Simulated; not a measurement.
# YB2, a composed functional: a self-consistent calculation at fixed positions

Program: an electronic-structure code (development build), plane waves with its own PAW datasets. The cell matches entry 1510854 of the Crystallography Open Database, at 0.968 times its volume per atom.

## Input

Lengths are in Å, energies in eV and positions fractional. Keys for the starting density, mixing and convergence are left out.

```yaml
crystal:
  lattice:
    - [3.25447932, 0.0, 0.0]
    - [-1.62723966, 2.81845823, 0.0]
    - [0.0, 0.0, 3.7935952]
  atoms:
    - { symbol: "Y", position: [0.0, 0.0, 0.0] }
    - { symbol: B, position: [0.3333, 0.6667, 0.5] }
    - { symbol: B, position: [0.6666, 0.3333, 0.5] }
kpoints:
  mp_grid: { grid: [6, 6, 5], shift: [0.0, 0.0, 0.5] }
magnetization:
  spin_polarized: false
scf:
  occupations: { method: fermi_dirac }
  lower_state_search: "off"
hamiltonian:
  pseudopotentials: { kind: paw }
  xc: { exchange: { b88: 0.49, pbe: 0.51 }, correlation: lyp }
basis:
  ecutwfc: 420
```

## Result

- Free energy: -4167.7190 eV per cell, -1389.2397 eV per atom (its zero depends on the PAW datasets)
- Energy extrapolated to zero smearing: -4167.7060 eV per cell
- Valence electrons: 17
- k-points at the start of the run: 39
- Spin: not polarised

Electrons near each atom are the smooth valence density's integral over a sphere (radii in Å: Y 1.40, B 1.15). The spheres may overlap, only waves up to 11 Å⁻¹ are summed, and the values aren't ionic charges.

| Atom | Electrons |
|---|---|
| Y 1 | 9.21 |
| B 2 | 3.07 |
| B 3 | 3.07 |

Long-wave Fourier components of the smooth valence density, as its integral over the cell times exp(-iG·r), in electrons:

| h k l | d, Å | Re | Im |
|---|---|---|---|
| 0 0 1 | 3.794 | 2.89 | 0.00 |
| 1 0 0 | 2.818 | 3.58 | 0.00 |
| 1 -1 0 | 2.818 | 3.58 | 0.00 |
| 0 1 0 | 2.818 | 3.58 | 0.00 |
| 1 0 1 | 2.262 | 4.41 | 0.00 |
| 1 0 -1 | 2.262 | 4.41 | 0.00 |
| 1 -1 1 | 2.262 | 4.41 | 0.00 |
| 1 -1 -1 | 2.262 | 4.41 | 0.00 |
| 0 1 1 | 2.262 | 4.41 | 0.00 |
| 0 1 -1 | 2.262 | 4.41 | 0.00 |
| 0 0 2 | 1.897 | 3.25 | 0.00 |
| 2 -1 0 | 1.627 | 1.88 | 0.00 |
| 1 1 0 | 1.627 | 1.88 | 0.00 |
| 1 -2 0 | 1.627 | 1.88 | 0.00 |

This state isn't known to be the ground state.
